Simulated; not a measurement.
# ClTb, B3LYP: a self-consistent calculation at fixed positions

Program: an electronic-structure code (development build), plane waves with its own PAW datasets. The cell is a known structure type with other elements put in, at an estimated volume. It was generated, and needn't be a real material.

## Input

Lengths are in Å, energies in eV and positions fractional. Keys for the starting density, mixing and convergence are left out.

```yaml
crystal:
  lattice:
    - [0.0, 2.88666816, 2.88666816]
    - [2.88666816, 0.0, 2.88666816]
    - [2.88666816, 2.88666816, 0.0]
  atoms:
    - { symbol: Cl, position: [0.5, 0.5, 0.5] }
    - { symbol: Tb, position: [0.0, 0.0, 0.0] }
kpoints:
  mp_grid: { grid: [3, 3, 3], shift: [0, 0, 0] }
magnetization:
  spin_polarized: false
scf:
  occupations: { method: gaussian, width: 0.0913 }
hamiltonian:
  pseudopotentials: { kind: paw }
  xc: b3lyp
basis:
  ecutwfc: 420
```

## Result

The hybrid ran on the mesh above. Its free energy and density were then corrected to a 5×5×5 mesh, by adding the change that a BLYP run showed between the two meshes.

- Free energy: -11038.1576 eV per cell, -5519.0788 eV per atom (its zero depends on the PAW datasets)
- Valence electrons: 26
- Spin: not polarised

Electrons near each atom are the smooth valence density's integral over a sphere (radii in Å: Cl 1.28, Tb 1.40). The spheres may overlap, only waves up to 11 Å⁻¹ are summed, and the values aren't ionic charges.

| Atom | Electrons |
|---|---|
| Cl 1 | 6.33 |
| Tb 2 | 16.82 |

Long-wave Fourier components of the smooth valence density, as its integral over the cell times exp(-iG·r), in electrons:

| h k l | d, Å | Re | Im |
|---|---|---|---|
| 0 0 1 | 3.333 | 8.52 | 0.00 |
| 0 1 0 | 3.333 | 8.52 | 0.00 |
| 1 0 0 | 3.333 | 8.52 | 0.00 |
| 1 1 1 | 3.333 | 8.56 | 0.00 |
| 0 1 1 | 2.887 | 14.5 | 0.00 |
| 1 0 1 | 2.887 | 14.5 | 0.00 |
| 1 1 0 | 2.887 | 14.5 | 0.00 |
| 0 1 -1 | 2.041 | 9.47 | 0.00 |
| 1 0 -1 | 2.041 | 9.47 | 0.00 |
| 1 1 2 | 2.041 | 9.49 | 0.00 |
| 1 -1 0 | 2.041 | 9.47 | 0.00 |
| 1 2 1 | 2.041 | 9.49 | 0.00 |
| 2 1 1 | 2.041 | 9.49 | 0.00 |
| 0 1 2 | 1.741 | 5.51 | 0.00 |

A later search on this cell and these settings reached a lower state, so the state above isn't the ground state.
